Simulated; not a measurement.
# Ge4Hf2, PBE: a self-consistent calculation at fixed positions

Program: an electronic-structure code (development build), plane waves with its own PAW datasets. The cell is a known structure type with other elements put in, then strained and with its atoms displaced. It was generated, and needn't be a real material.

## Input

Lengths are in Å, energies in eV and positions fractional. Keys for the starting density, mixing and convergence are left out.

```yaml
crystal:
  lattice:
    - [3.834155, -0.086498, 0.020598]
    - [2.088685, -7.490187, -0.135357]
    - [-0.020424, -0.072798, -3.79448]
  atoms:
    - { symbol: Ge, position: [0.397463, 0.126765, 0.795719] }
    - { symbol: Ge, position: [0.565135, 0.877475, 0.227782] }
    - { symbol: Hf, position: [0.114237, 0.785879, 0.785328] }
    - { symbol: Hf, position: [0.899047, 0.213427, 0.268809] }
    - { symbol: Ge, position: [0.74343, 0.509448, 0.756761] }
    - { symbol: Ge, position: [0.225043, 0.488408, 0.223056] }
kpoints:
  mp_grid: { grid: [5, 3, 5], shift: [0.5, 0.5, 0.5] }
magnetization:
  spin_polarized: false
scf:
  occupations: { method: cold, width: 0.0297 }
  lower_state_search: "off"
hamiltonian:
  pseudopotentials: { kind: paw }
  xc: pbe
basis:
  ecutwfc: 420
```

## Result

- Free energy: -48624.7810 eV per cell, -8104.1302 eV per atom (its zero depends on the PAW datasets)
- Energy extrapolated to zero smearing: -48624.7808 eV per cell
- Valence electrons: 108
- k-points at the start of the run: 38
- Spin: not polarised

Electrons near each atom are the smooth valence density's integral over a sphere (radii in Å: Ge 1.40, Hf 1.40). The spheres may overlap, only waves up to 11 Å⁻¹ are summed, and the values aren't ionic charges.

| Atom | Electrons |
|---|---|
| Ge 1 | 13.20 |
| Ge 2 | 13.20 |
| Hf 3 | 24.07 |
| Hf 4 | 24.07 |
| Ge 5 | 13.12 |
| Ge 6 | 13.15 |

Long-wave Fourier components of the smooth valence density, as its integral over the cell times exp(-iG·r), in electrons:

| h k l | d, Å | Re | Im |
|---|---|---|---|
| 0 1 0 | 7.437 | 3.31 | -0.40 |
| 0 0 1 | 3.792 | 8.96 | -0.56 |
| 1 1 0 | 3.752 | 7.48 | -3.73 |
| 0 2 0 | 3.719 | -13.9 | 0.13 |
| 1 0 0 | 3.669 | 13.2 | -3.35 |
| 0 1 1 | 3.433 | -21.8 | 4.32 |
| 0 1 -1 | 3.326 | 24.1 | 5.65 |
| 1 2 0 | 3.101 | -21.4 | 0.09 |
| 1 -1 0 | 2.966 | -19.7 | 0.05 |
| 0 2 1 | 2.708 | 6.62 | 1.11 |
| 1 1 -1 | 2.670 | 3.60 | 2.11 |
| 1 0 -1 | 2.665 | -12.4 | -4.04 |
| 1 1 1 | 2.664 | -8.81 | 6.55 |
| 1 0 1 | 2.609 | 8.55 | -7.01 |

This state isn't known to be the ground state.
